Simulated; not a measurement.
# NaTe2, a composed functional: a self-consistent calculation at fixed positions

Program: an electronic-structure code (development build), plane waves with its own PAW datasets. The cell is a crystal's, with a point defect. It was generated, and needn't be a real material.

## Input

Lengths are in Å, energies in eV and positions fractional. Keys for the starting density, mixing and convergence are left out.

```yaml
crystal:
  lattice:
    - [4.092519, 0.035344, 0.034991]
    - [-2.015651, 3.681593, -0.085751]
    - [-1.973799, 1.075185, 7.520523]
  atoms:
    - { symbol: Na, position: [0.99054, 0.958875, 0.976941] }
    - { symbol: Te, position: [0.18927, 0.703474, 0.655855] }
    - { symbol: Te, position: [0.796089, 0.281447, 0.310288] }
kpoints:
  mp_grid: { grid: [5, 5, 3], shift: [0.0, 0.0, 0.0] }
magnetization:
  spin_polarized: false
scf:
  occupations: { method: gaussian, width: 0.2023 }
  lower_state_search: "off"
hamiltonian:
  pseudopotentials: { kind: paw }
  xc: { exchange: pbe, correlation: pbe }
basis:
  ecutwfc: 420
```

## Result

- Free energy: -15446.1142 eV per cell, -5148.7047 eV per atom (its zero depends on the PAW datasets)
- Energy extrapolated to zero smearing: -15446.0753 eV per cell
- Valence electrons: 41
- k-points at the start of the run: 38
- Spin: not polarised

Electrons near each atom are the smooth valence density's integral over a sphere (radii in Å: Na 1.40, Te 1.40). The spheres may overlap, only waves up to 11 Å⁻¹ are summed, and the values aren't ionic charges.

| Atom | Electrons |
|---|---|
| Na 1 | 8.18 |
| Te 2 | 13.88 |
| Te 3 | 13.87 |

Long-wave Fourier components of the smooth valence density, as its integral over the cell times exp(-iG·r), in electrons:

| h k l | d, Å | Re | Im |
|---|---|---|---|
| 0 0 1 | 7.556 | -5.25 | -0.23 |
| 0 0 2 | 3.778 | -5.57 | -0.64 |
| 0 1 0 | 3.671 | 1.56 | 1.58 |
| 1 0 0 | 3.560 | 14.1 | 0.74 |
| 1 -1 -1 | 3.494 | 14.6 | -3.24 |
| 0 1 1 | 3.477 | -9.08 | 0.35 |
| 1 0 -1 | 3.440 | -13.5 | 0.64 |
| 1 -1 0 | 3.423 | -13.7 | -1.35 |
| 0 1 -1 | 3.150 | 25.4 | -0.34 |
| 1 0 1 | 3.039 | 19.3 | 3.31 |
| 1 -1 -2 | 2.967 | 17.4 | -5.61 |
| 1 -1 1 | 2.843 | 16.1 | 0.65 |
| 1 0 -2 | 2.826 | 16.6 | -3.21 |
| 0 1 2 | 2.814 | 21.6 | 7.64 |

This state isn't known to be the ground state.
